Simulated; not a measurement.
# Cl8Pa2, a composed functional: a self-consistent calculation at fixed positions

Program: an electronic-structure code (development build), plane waves with its own PAW datasets. The cell is a known structure type with other elements put in, at an estimated volume. It was generated, and needn't be a real material.

## Input

Lengths are in Å, energies in eV and positions fractional. Keys for the starting density, mixing and convergence are left out.

```yaml
crystal:
  lattice:
    - [-4.276846, 4.276846, 3.856626]
    - [4.276846, -4.276846, 3.856626]
    - [4.276846, 4.276846, -3.856626]
  atoms:
    - { symbol: Cl, position: [0.361, 0.804, 0.557] }
    - { symbol: Cl, position: [0.804, 0.747, 0.443] }
    - { symbol: Cl, position: [0.747, 0.804, 0.943] }
    - { symbol: Cl, position: [0.804, 0.361, 0.057] }
    - { symbol: Cl, position: [0.639, 0.196, 0.443] }
    - { symbol: Cl, position: [0.196, 0.639, 0.943] }
    - { symbol: Cl, position: [0.253, 0.196, 0.057] }
    - { symbol: Cl, position: [0.196, 0.253, 0.557] }
    - { symbol: Pa, position: [0.125, 0.875, 0.25] }
    - { symbol: Pa, position: [0.875, 0.125, 0.75] }
kpoints:
  mp_grid: { grid: [2, 2, 2], shift: [0, 0, 0] }
magnetization:
  spin_polarized: false
scf:
  occupations: { method: fermi_dirac }
hamiltonian:
  pseudopotentials: { kind: paw }
  xc:
    exchange: hjs_pbesol
    correlation: pbesol
    exx: { coeff: 0.163, omega: 0.166 }
basis:
  ecutwfc: 420
```

## Result

The hybrid ran on the mesh above. Its free energy and density were then corrected to a 3×3×3 mesh, by adding the change that a PBEsol run showed between the two meshes.

- Free energy: -35531.8468 eV per cell, -3553.1847 eV per atom (its zero depends on the PAW datasets)
- Valence electrons: 82
- k-points at the start of the run: 4
- Spin: not polarised

Electrons near each atom are the smooth valence density's integral over a sphere (radii in Å: Cl 1.28, Pa 1.40). The spheres may overlap, only waves up to 11 Å⁻¹ are summed, and the values aren't ionic charges.

| Atom | Electrons |
|---|---|
| Cl 1 | 6.23 |
| Cl 2 | 6.23 |
| Cl 3 | 6.23 |
| Cl 4 | 6.23 |
| Cl 5 | 6.23 |
| Cl 6 | 6.23 |
| Cl 7 | 6.23 |
| Cl 8 | 6.23 |
| Pa 9 | 9.52 |
| Pa 10 | 9.52 |

Long-wave Fourier components of the smooth valence density, as its integral over the cell times exp(-iG·r), in electrons:

| h k l | d, Å | Re | Im |
|---|---|---|---|
| 0 1 0 | 5.728 | 13.1 | 0.00 |
| 0 1 -1 | 5.728 | -13.1 | 0.00 |
| 1 0 0 | 5.728 | 13.1 | 0.00 |
| 1 0 -1 | 5.728 | 13.1 | 0.00 |
| 1 -1 1 | 4.277 | -19.4 | 0.00 |
| 1 -1 -1 | 4.277 | 19.4 | 0.00 |
| 0 1 1 | 3.427 | -1.56 | 0.00 |
| 0 1 -2 | 3.427 | 1.56 | 0.00 |
| 1 0 1 | 3.427 | 1.56 | 0.00 |
| 1 0 -2 | 3.427 | 1.56 | 0.00 |
| 1 -2 0 | 3.427 | 1.56 | 0.00 |
| 1 -2 1 | 3.427 | 1.56 | 0.00 |
| 2 -1 0 | 3.427 | 1.56 | 0.00 |
| 2 -1 -1 | 3.427 | -1.56 | 0.00 |

This state isn't known to be the ground state.
